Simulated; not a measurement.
# Y2As2O8, r2SCAN: a self-consistent calculation at fixed positions

Program: an electronic-structure code (development build), plane waves with its own PAW datasets. The cell is strained, with displaced atoms. It was generated, and needn't be a real material.

## Input

Lengths are in Å, energies in eV and positions fractional. Keys for the starting density, mixing and convergence are left out.

```yaml
crystal:
  lattice:
    - [-3.44069, 3.431677, 3.141094]
    - [3.294572, -3.479437, 3.032993]
    - [3.535411, 3.574158, -3.193586]
  atoms:
    - { symbol: "Y", position: [0.002552, 0.015208, 0.006715] }
    - { symbol: "Y", position: [0.770313, 0.253072, 0.501583] }
    - { symbol: As, position: [0.489003, 0.505458, 0.996325] }
    - { symbol: As, position: [0.246017, 0.75615, 0.49771] }
    - { symbol: O, position: [0.476235, 0.295461, 0.178041] }
    - { symbol: O, position: [0.048128, 0.36553, 0.31338] }
    - { symbol: O, position: [0.139285, 0.308621, 0.83808] }
    - { symbol: O, position: [0.072249, 0.743926, 0.704923] }
    - { symbol: O, position: [0.240331, 0.951708, 0.304428] }
    - { symbol: O, position: [0.696889, 0.504019, 0.801368] }
    - { symbol: O, position: [0.619362, 0.942321, 0.673004] }
    - { symbol: O, position: [0.67569, 0.846315, 0.174322] }
kpoints:
  mp_grid: { grid: [4, 4, 4], shift: [0.0, 0.0, 0.0] }
magnetization:
  spin_polarized: false
scf:
  occupations: { method: fermi_dirac, width: 0.0198 }
  lower_state_search: "off"
hamiltonian:
  pseudopotentials: { kind: paw }
  xc: r2scan
basis:
  ecutwfc: 500
```

## Result

- Free energy: -22004.4016 eV per cell, -1833.7001 eV per atom (its zero depends on the PAW datasets)
- Energy extrapolated to zero smearing: -22004.4016 eV per cell
- Valence electrons: 100
- k-points at the start of the run: 36
- Spin: not polarised

Electrons near each atom are the smooth valence density's integral over a sphere (radii in Å: Y 1.40, As 1.40, O 0.95). The spheres may overlap, only waves up to 11 Å⁻¹ are summed, and the values aren't ionic charges.

| Atom | Electrons |
|---|---|
| Y 1 | 9.32 |
| Y 2 | 9.14 |
| As 3 | 16.92 |
| As 4 | 15.74 |
| O 5 | 5.77 |
| O 6 | 5.87 |
| O 7 | 5.98 |
| O 8 | 5.78 |
| O 9 | 5.73 |
| O 10 | 5.73 |
| O 11 | 5.82 |
| O 12 | 6.07 |

Long-wave Fourier components of the smooth valence density, as the integral over the cell of the density times exp(-iG·r), in electrons:

| h k l | d, Å | Re | Im |
|---|---|---|---|
| 0 0 1 | 4.954 | 1.52 | -0.18 |
| 1 -1 0 | 4.823 | 0.95 | 1.07 |
| 1 0 -1 | 4.686 | -3.88 | 2.45 |
| 0 1 -1 | 4.662 | -3.91 | -2.92 |
| 1 0 0 | 4.596 | -2.89 | -6.09 |
| 0 1 0 | 4.473 | -3.57 | 3.33 |
| 1 -1 1 | 3.502 | 40.5 | 0.02 |
| 1 -1 -1 | 3.411 | 38.9 | 2.79 |
| 1 1 -1 | 3.084 | 0.54 | 0.05 |
| 0 1 -2 | 2.845 | -12.0 | 11.9 |
| 1 0 -2 | 2.826 | -13.2 | -14.1 |
| 1 0 1 | 2.767 | -12.6 | 8.90 |
| 2 -1 0 | 2.767 | -14.9 | 8.95 |
| 2 -1 -1 | 2.762 | -9.85 | -14.5 |

This state isn't known to be the ground state.
